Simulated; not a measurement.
# O6Ba2Te2, PBE: a self-consistent calculation at fixed positions

Program: an electronic-structure code (development build), plane waves with its own PAW datasets. The cell is strained, with displaced atoms. It was generated, and needn't be a real material.

## Input

Lengths are in Å, energies in eV and positions fractional. Keys for the starting density, mixing and convergence are left out.

```yaml
crystal:
  lattice:
    - [4.565948, -0.005202, -0.017275]
    - [-0.006673, 5.923674, -0.01576]
    - [-2.002132, -0.01582, 6.706359]
  atoms:
    - { symbol: O, position: [0.193216, 0.020427, 0.325071] }
    - { symbol: O, position: [0.836238, 0.523967, 0.685655] }
    - { symbol: O, position: [0.828001, 0.008281, 0.680116] }
    - { symbol: O, position: [0.176551, 0.494155, 0.328227] }
    - { symbol: O, position: [0.662142, 0.224415, 0.123098] }
    - { symbol: O, position: [0.365538, 0.753918, 0.892042] }
    - { symbol: Ba, position: [0.307613, 0.23965, 0.690519] }
    - { symbol: Ba, position: [0.648074, 0.734742, 0.302606] }
    - { symbol: Te, position: [0.074205, 0.268035, 0.171253] }
    - { symbol: Te, position: [0.896267, 0.758773, 0.874225] }
kpoints:
  mp_grid: { grid: [4, 3, 3], shift: [0.0, 0.5, 0.5] }
magnetization:
  spin_polarized: false
scf:
  occupations: { method: fermi_dirac }
  lower_state_search: "off"
hamiltonian:
  pseudopotentials: { kind: paw }
  xc: pbe
basis:
  ecutwfc: 420
```

## Result

- Free energy: -29266.2870 eV per cell, -2926.6287 eV per atom (its zero depends on the PAW datasets)
- Energy extrapolated to zero smearing: -29266.2870 eV per cell
- Valence electrons: 88
- k-points at the start of the run: 19
- Spin: not polarised

Electrons near each atom are the smooth valence density's integral over a sphere (radii in Å: O 0.95, Ba 1.40, Te 1.40). The spheres may overlap, only waves up to 11 Å⁻¹ are summed, and the values aren't ionic charges.

| Atom | Electrons |
|---|---|
| O 1 | 5.77 |
| O 2 | 5.69 |
| O 3 | 5.64 |
| O 4 | 5.90 |
| O 5 | 5.73 |
| O 6 | 5.58 |
| Ba 7 | 7.37 |
| Ba 8 | 7.36 |
| Te 9 | 15.58 |
| Te 10 | 14.38 |

Long-wave Fourier components of the smooth valence density, as the integral over the cell of the density times exp(-iG·r), in electrons:

| h k l | d, Å | Re | Im |
|---|---|---|---|
| 0 0 1 | 6.699 | 9.64 | -2.53 |
| 0 1 0 | 5.924 | 0.12 | -0.29 |
| 0 1 -1 | 4.449 | 16.7 | 1.58 |
| 0 1 1 | 4.426 | -15.7 | 5.40 |
| 1 0 0 | 4.370 | 17.6 | 1.06 |
| 1 0 -1 | 4.270 | 16.3 | 4.27 |
| 1 -1 0 | 3.523 | 10.4 | 3.68 |
| 1 1 0 | 3.510 | -13.6 | -1.93 |
| 1 -1 -1 | 3.464 | -17.4 | -2.46 |
| 1 1 -1 | 3.463 | 15.9 | 1.63 |
| 0 0 2 | 3.349 | -22.5 | 1.83 |
| 1 0 1 | 3.254 | -8.73 | 2.63 |
| 1 0 -2 | 3.132 | -14.6 | 2.34 |
| 0 2 0 | 2.962 | -15.8 | -1.82 |

This state isn't known to be the ground state.
